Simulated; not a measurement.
# IrF6BaErTl3, PBEsol: a self-consistent calculation at fixed positions

Program: an electronic-structure code (development build), plane waves with its own PAW datasets. The cell is a stack of two films. It was generated, and needn't be a real material.

## Input

Lengths are in Å, energies in eV and positions fractional. Keys for the starting density, mixing and convergence are left out.

```yaml
crystal:
  lattice:
    - [4.791382, -0.01565, -0.153396]
    - [-0.344193, 4.764208, 0.18525]
    - [-0.321584, 0.368005, 10.165523]
  atoms:
    - { symbol: Ir, position: [0.232242, 0.953809, 0.427223] }
    - { symbol: F, position: [0.256421, 0.275697, 0.076368] }
    - { symbol: F, position: [0.655856, 0.961809, 0.039625] }
    - { symbol: F, position: [0.463207, 0.265178, 0.39051] }
    - { symbol: F, position: [0.350924, 0.734954, 0.265092] }
    - { symbol: F, position: [0.919748, 0.037894, 0.305491] }
    - { symbol: F, position: [0.965838, 0.610401, 0.460491] }
    - { symbol: Ba, position: [0.788644, 0.517974, 0.183071] }
    - { symbol: Er, position: [0.443271, 0.312114, 0.668785] }
    - { symbol: Tl, position: [0.471373, 0.844746, 0.887574] }
    - { symbol: Tl, position: [0.958863, 0.331616, 0.885014] }
    - { symbol: Tl, position: [0.95928, 0.834898, 0.657458] }
kpoints:
  mp_grid: { grid: [4, 4, 2], shift: [0.0, 0.5, 0.0] }
magnetization:
  spin_polarized: false
scf:
  occupations: { method: gaussian, width: 0.1016 }
  lower_state_search: "off"
hamiltonian:
  pseudopotentials: { kind: paw }
  xc: pbesol
basis:
  ecutwfc: 420
```

## Result

- Free energy: -68323.3384 eV per cell, -5693.6115 eV per atom (its zero depends on the PAW datasets)
- Energy extrapolated to zero smearing: -68323.2413 eV per cell
- Valence electrons: 130
- k-points at the start of the run: 16
- Spin: not polarised

Electrons near each atom are the smooth valence density's integral over a sphere (radii in Å: Ir 1.40, F 0.96, Ba 1.40, Er 1.40, Tl 1.40). The spheres may overlap, only waves up to 11 Å⁻¹ are summed, and the values aren't ionic charges.

| Atom | Electrons |
|---|---|
| Ir 1 | 16.31 |
| F 2 | 6.62 |
| F 3 | 6.81 |
| F 4 | 6.77 |
| F 5 | 6.66 |
| F 6 | 6.72 |
| F 7 | 6.69 |
| Ba 8 | 7.32 |
| Er 9 | 19.95 |
| Tl 10 | 11.70 |
| Tl 11 | 11.30 |
| Tl 12 | 11.36 |

Long-wave Fourier components of the smooth valence density, as its integral over the cell times exp(-iG·r), in electrons:

| h k l | d, Å | Re | Im |
|---|---|---|---|
| 0 0 1 | 10.130 | -11.6 | 4.87 |
| 0 0 2 | 5.065 | -1.93 | 7.38 |
| 1 0 0 | 4.772 | -6.64 | -13.8 |
| 0 1 0 | 4.754 | 10.8 | -6.39 |
| 0 1 1 | 4.429 | 5.09 | -9.38 |
| 1 0 -1 | 4.417 | -2.24 | 21.5 |
| 1 0 1 | 4.223 | -6.44 | 7.73 |
| 0 1 -1 | 4.188 | -13.1 | 3.27 |
| 0 1 2 | 3.599 | -0.39 | 14.6 |
| 1 0 -2 | 3.579 | -0.75 | -10.7 |
| 1 -1 0 | 3.496 | 4.87 | -17.3 |
| 1 -1 -1 | 3.407 | -14.2 | 31.8 |
| 0 0 3 | 3.377 | 18.3 | -6.09 |
| 1 0 2 | 3.377 | 10.3 | 4.00 |

This state isn't known to be the ground state.
